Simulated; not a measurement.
# Ge4N4O2, r2SCAN: a self-consistent calculation at fixed positions

Program: an electronic-structure code (development build), plane waves with its own PAW datasets. The cell is strained, with displaced atoms. It was generated, and needn't be a real material. It carries a charge of +2 e.

## Input

Lengths are in Å, energies in eV and positions fractional. Keys for the starting density, mixing and convergence are left out.

```yaml
crystal:
  lattice:
    - [4.665405, 2.774922, -0.050252]
    - [4.746923, -2.907037, 0.026916]
    - [0.012782, 0.068499, -4.926661]
  atoms:
    - { symbol: Ge, position: [0.303347, 0.030974, 0.633927] }
    - { symbol: Ge, position: [0.667419, 0.973819, 0.167358] }
    - { symbol: Ge, position: [0.95765, 0.655413, 0.679748] }
    - { symbol: Ge, position: [0.019006, 0.326282, 0.16561] }
    - { symbol: "N", position: [0.334093, 0.063497, 0.304834] }
    - { symbol: "N", position: [0.64389, 0.956206, 0.813466] }
    - { symbol: "N", position: [0.908184, 0.65473, 0.30623] }
    - { symbol: "N", position: [0.057306, 0.354095, 0.789684] }
    - { symbol: O, position: [0.268531, 0.752402, 0.734575] }
    - { symbol: O, position: [0.728238, 0.259402, 0.281209] }
kpoints:
  mp_grid: { grid: [4, 4, 4], shift: [0.5, 0.5, 0.5] }
magnetization:
  spin_polarized: false
scf:
  occupations: { method: fermi_dirac }
  lower_state_search: "off"
hamiltonian:
  pseudopotentials: { kind: paw }
  xc: r2scan
total_charge: 2
basis:
  ecutwfc: 500
```

## Result

- Free energy: -19898.2081 eV per cell, -1989.8208 eV per atom (its zero depends on the PAW datasets)
- Energy extrapolated to zero smearing: -19898.0770 eV per cell
- Valence electrons: 86
- k-points at the start of the run: 32
- Spin: not polarised

Electrons near each atom are the smooth valence density's integral over a sphere (radii in Å: Ge 1.40, N 1.02, O 0.95). The spheres may overlap, only waves up to 11 Å⁻¹ are summed, and the values aren't ionic charges.

| Atom | Electrons |
|---|---|
| Ge 1 | 14.81 |
| Ge 2 | 14.55 |
| Ge 3 | 14.37 |
| Ge 4 | 14.21 |
| N 5 | 5.35 |
| N 6 | 5.01 |
| N 7 | 5.11 |
| N 8 | 5.29 |
| O 9 | 5.60 |
| O 10 | 5.58 |

Long-wave Fourier components of the smooth valence density, as the integral over the cell of the density times exp(-iG·r), in electrons:

| h k l | d, Å | Re | Im |
|---|---|---|---|
| 0 0 1 | 4.925 | -2.89 | -0.82 |
| 0 1 0 | 4.924 | 13.7 | -1.42 |
| 1 0 0 | 4.802 | 14.4 | 1.21 |
| 1 1 0 | 4.705 | -31.9 | -3.98 |
| 0 1 -1 | 3.519 | 17.3 | -4.20 |
| 1 0 1 | 3.484 | 18.5 | 12.1 |
| 0 1 1 | 3.446 | -19.5 | -8.69 |
| 1 1 1 | 3.412 | -0.25 | 3.24 |
| 1 0 -1 | 3.394 | -17.6 | 7.39 |
| 1 1 -1 | 3.392 | -0.77 | 3.30 |
| 1 -1 0 | 2.839 | -21.8 | -1.38 |
| 1 2 0 | 2.779 | -22.8 | -1.44 |
| 2 1 0 | 2.713 | -31.6 | -5.58 |
| 1 -1 1 | 2.490 | 15.3 | 21.3 |

This state isn't known to be the ground state.
